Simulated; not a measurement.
# Ni2O8Cr4, PBE +U: a self-consistent calculation at fixed positions

Program: an electronic-structure code (development build), plane waves with its own PAW datasets. The cell matches entry 1536758 of the Crystallography Open Database, at 1.022 times its volume per atom.

## Input

Lengths are in Å, energies in eV and positions fractional. Keys for the starting density, mixing and convergence are left out.

```yaml
crystal:
  lattice:
    - [-2.90049619, 2.90049619, 4.28024612]
    - [2.90049619, -2.90049619, 4.28024612]
    - [2.90049619, 2.90049619, -4.28024612]
  atoms:
    - { symbol: Ni, position: [0.0, 0.0, 0.0], spin: -2.0 }
    - { symbol: Ni, position: [0.75, 0.25, 0.5], spin: -2.0 }
    - { symbol: O, position: [0.631, 0.392, 0.239] }
    - { symbol: O, position: [0.142, 0.403, 0.261] }
    - { symbol: O, position: [0.153, 0.392, 0.761] }
    - { symbol: O, position: [0.142, 0.881, 0.739] }
    - { symbol: O, position: [0.119, 0.858, 0.261] }
    - { symbol: O, position: [0.608, 0.369, 0.761] }
    - { symbol: O, position: [0.597, 0.858, 0.739] }
    - { symbol: O, position: [0.608, 0.847, 0.239] }
    - { symbol: Cr, position: [0.875, 0.625, 0.25], spin: 3.0 }
    - { symbol: Cr, position: [0.375, 0.625, 0.25], spin: 3.0 }
    - { symbol: Cr, position: [0.375, 0.625, 0.75], spin: 3.0 }
    - { symbol: Cr, position: [0.375, 0.125, 0.75], spin: 3.0 }
kpoints:
  mp_grid: { grid: [4, 4, 5], shift: [0.5, 0.5, 0.5] }
magnetization:
  spin_polarized: true
scf:
  occupations: { method: fermi_dirac }
hamiltonian:
  pseudopotentials: { kind: paw }
  xc: pbe
  hubbard:
    projectors: all-electron-ortho-atomic
    sites:
      - { species: Cr, l: d, u_eff: 5.6 }
      - { species: Ni, l: d, u_eff: 5.14 }
basis:
  ecutwfc: 420
```

## Result

- Free energy: -29717.7136 eV per cell, -2122.6938 eV per atom (its zero depends on the PAW datasets)
- Energy extrapolated to zero smearing: -29717.7136 eV per cell
- Valence electrons: 140
- k-points at the start of the run: 40 (the crystal's symmetry wasn't imposed)
- Spin: collinear
- Total spin moment of the cell: about 8.0 μB

Electrons near each atom are the smooth valence density's integral over a sphere (radii in Å: Ni 1.38, O 0.95, Cr 1.40). The spheres may overlap, only waves up to 11 Å⁻¹ are summed, and the values aren't ionic charges. The spin moments are the program's own, from other spheres that don't overlap.

| Atom | Electrons | Spin moment, μB |
|---|---|---|
| Ni 1 | 17.79 | -1.64 |
| Ni 2 | 17.79 | -1.64 |
| O 3 | 5.79 | -0.10 |
| O 4 | 5.79 | -0.09 |
| O 5 | 5.79 | -0.08 |
| O 6 | 5.79 | -0.09 |
| O 7 | 5.79 | -0.08 |
| O 8 | 5.79 | -0.09 |
| O 9 | 5.79 | -0.10 |
| O 10 | 5.79 | -0.09 |
| Cr 11 | 13.96 | 2.51 |
| Cr 12 | 13.96 | 2.52 |
| Cr 13 | 13.96 | 2.51 |
| Cr 14 | 13.96 | 2.52 |

Long-wave Fourier components of the smooth valence density, as its integral over the cell times exp(-iG·r), in electrons:

| h k l | d, Å | Re | Im |
|---|---|---|---|
| 0 1 0 | 4.802 | -3.29 | 3.29 |
| 0 1 -1 | 4.802 | -3.28 | -3.31 |
| 1 0 0 | 4.802 | -3.31 | -3.28 |
| 1 0 -1 | 4.802 | -3.29 | 3.28 |
| 0 2 -1 | 2.962 | 27.2 | -0.04 |
| 1 1 0 | 2.962 | 27.2 | 0.05 |
| 1 1 -2 | 2.962 | 27.2 | -0.05 |
| 2 0 -1 | 2.962 | 27.2 | 0.04 |
| 1 -1 1 | 2.901 | 26.5 | 0.08 |
| 1 -1 -1 | 2.901 | 26.6 | 0.00 |
| 1 2 -2 | 2.561 | 21.3 | -21.3 |
| 1 2 -1 | 2.561 | 21.3 | 21.3 |
| 2 1 -2 | 2.561 | 21.3 | 21.3 |
| 2 1 -1 | 2.561 | 21.3 | -21.3 |

This state isn't known to be the ground state.
